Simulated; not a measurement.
# Sm2Mn2Au2, r2SCAN +U: a self-consistent calculation at fixed positions

Program: an electronic-structure code (development build), plane waves with its own PAW datasets. The cell is a known structure type with other elements put in, at an estimated volume. It was generated, and needn't be a real material.

## Input

Lengths are in Å, energies in eV and positions fractional. Keys for the starting density, mixing and convergence are left out.

```yaml
crystal:
  lattice:
    - [2.21241514, 3.83201348, 0.0]
    - [-2.21241514, 3.83201348, 0.0]
    - [0.0, 0.0, 7.22275976]
  atoms:
    - { symbol: Sm, position: [0.0, 0.0, 0.02326], spin: 5.0 }
    - { symbol: Sm, position: [0.0, 0.0, 0.52326], spin: -5.0 }
    - { symbol: Mn, position: [0.6667, 0.6666, 0.8014], spin: 4.5 }
    - { symbol: Mn, position: [0.3334, 0.3333, 0.3014], spin: -4.5 }
    - { symbol: Au, position: [0.6667, 0.6666, 0.22] }
    - { symbol: Au, position: [0.3334, 0.3333, 0.72] }
kpoints:
  mp_grid: { grid: [5, 5, 3], shift: [0.0, 0.0, 0.5] }
magnetization:
  spin_polarized: true
scf:
  occupations: { method: fermi_dirac }
hamiltonian:
  pseudopotentials: { kind: paw }
  xc: r2scan
  hubbard:
    projectors: atomic
    sites:
      - { species: Mn, l: d, u_eff: 6.68 }
      - { species: Sm, l: f, u_eff: 2.82 }
basis:
  ecutwfc: 500
```

## Result

- Free energy: -50648.5607 eV per cell, -8441.4268 eV per atom (its zero depends on the PAW datasets)
- Energy extrapolated to zero smearing: -50648.4834 eV per cell
- Valence electrons: 100
- k-points at the start of the run: 38
- Spin: collinear
- Total spin moment of the cell: about 0.0 μB

Electrons near each atom are the smooth valence density's integral over a sphere (radii in Å: Sm 1.40, Mn 1.40, Au 1.40). The spheres may overlap, only waves up to 11 Å⁻¹ are summed, and the values aren't ionic charges. The spin moments are the program's own, from other spheres that don't overlap.

| Atom | Electrons | Spin moment, μB |
|---|---|---|
| Sm 1 | 13.96 | 5.73 |
| Sm 2 | 13.96 | -5.73 |
| Mn 3 | 14.12 | 4.59 |
| Mn 4 | 14.12 | -4.59 |
| Au 5 | 18.16 | -0.03 |
| Au 6 | 18.16 | 0.03 |

Long-wave Fourier components of the smooth valence density, as its integral over the cell times exp(-iG·r), in electrons:

| h k l | d, Å | Re | Im |
|---|---|---|---|
| 0 1 0 | 3.832 | -4.21 | -0.01 |
| 1 0 0 | 3.832 | -4.23 | 0.01 |
| 1 1 0 | 3.832 | -4.21 | 0.00 |
| 0 0 2 | 3.611 | -23.6 | -2.32 |
| 0 1 1 | 3.385 | 4.00 | 10.2 |
| 0 1 -1 | 3.385 | -4.00 | 10.2 |
| 1 0 1 | 3.385 | 4.02 | 10.2 |
| 1 0 -1 | 3.385 | -4.01 | 10.2 |
| 1 1 1 | 3.385 | -4.01 | -10.2 |
| 1 1 -1 | 3.385 | 4.01 | -10.2 |
| 0 1 2 | 2.628 | 31.7 | -6.30 |
| 0 1 -2 | 2.628 | 31.7 | 6.31 |
| 1 0 2 | 2.628 | 31.7 | -6.30 |
| 1 0 -2 | 2.628 | 31.7 | 6.29 |

A later search on this cell and these settings reached a state 25 meV per atom lower, so the state above isn't the ground state. An open f shell has many self-consistent states, and a run often ends in a higher one.
